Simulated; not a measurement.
# Sr2TiO4, BLYP: a self-consistent calculation at fixed positions

Program: an electronic-structure code (development build), plane waves with its own PAW datasets. The cell matches entry 1517788 of the Crystallography Open Database, at 1.034 times its volume per atom.

## Input

Lengths are in Å, energies in eV and positions fractional. Keys for the starting density, mixing and convergence are left out.

```yaml
crystal:
  lattice:
    - [0.0, 3.927634, 0.0]
    - [3.927634, 0.0, 0.0]
    - [1.963817, 1.963817, -6.370775]
  atoms:
    - { symbol: Sr, position: [0.355, 0.355, 0.29] }
    - { symbol: Sr, position: [0.645, 0.645, 0.71] }
    - { symbol: Ti, position: [0.0, 0.0, 0.0] }
    - { symbol: O, position: [0.5, 0.0, 0.0] }
    - { symbol: O, position: [0.0, 0.5, 0.0] }
    - { symbol: O, position: [0.152, 0.152, 0.696] }
    - { symbol: O, position: [0.848, 0.848, 0.304] }
kpoints:
  mp_grid: { grid: [5, 5, 3], shift: [0.0, 0.0, 0.0] }
magnetization:
  spin_polarized: false
scf:
  occupations: { method: fermi_dirac }
  lower_state_search: "off"
hamiltonian:
  pseudopotentials: { kind: paw }
  xc: blyp
basis:
  ecutwfc: 420
```

## Result

- Free energy: -11908.7895 eV per cell, -1701.2556 eV per atom (its zero depends on the PAW datasets)
- Energy extrapolated to zero smearing: -11908.7895 eV per cell
- Valence electrons: 56
- k-points at the start of the run: 24
- Spin: not polarised

Electrons near each atom are the smooth valence density's integral over a sphere (radii in Å: Sr 1.40, Ti 1.40, O 0.95). The spheres may overlap, only waves up to 11 Å⁻¹ are summed, and the values aren't ionic charges.

| Atom | Electrons |
|---|---|
| Sr 1 | 8.07 |
| Sr 2 | 8.07 |
| Ti 3 | 12.08 |
| O 4 | 5.77 |
| O 5 | 5.77 |
| O 6 | 5.68 |
| O 7 | 5.68 |

Long-wave Fourier components of the smooth valence density, as its integral over the cell times exp(-iG·r), in electrons:

| h k l | d, Å | Re | Im |
|---|---|---|---|
| 0 0 1 | 6.371 | 14.0 | 0.00 |
| 0 1 0 | 3.753 | 7.10 | 0.00 |
| 0 1 1 | 3.753 | 7.10 | 0.00 |
| 1 0 0 | 3.753 | 7.10 | 0.00 |
| 1 0 1 | 3.753 | 7.10 | 0.00 |
| 0 0 2 | 3.185 | 0.72 | 0.00 |
| 0 1 2 | 2.884 | 6.50 | 0.00 |
| 0 1 -1 | 2.884 | 6.50 | 0.00 |
| 1 0 2 | 2.884 | 6.50 | 0.00 |
| 1 0 -1 | 2.884 | 6.50 | 0.00 |
| 1 1 1 | 2.777 | 15.3 | 0.00 |
| 1 -1 0 | 2.777 | 15.3 | 0.00 |
| 1 1 0 | 2.546 | -6.46 | 0.00 |
| 1 1 2 | 2.546 | -6.46 | 0.00 |

This state isn't known to be the ground state.
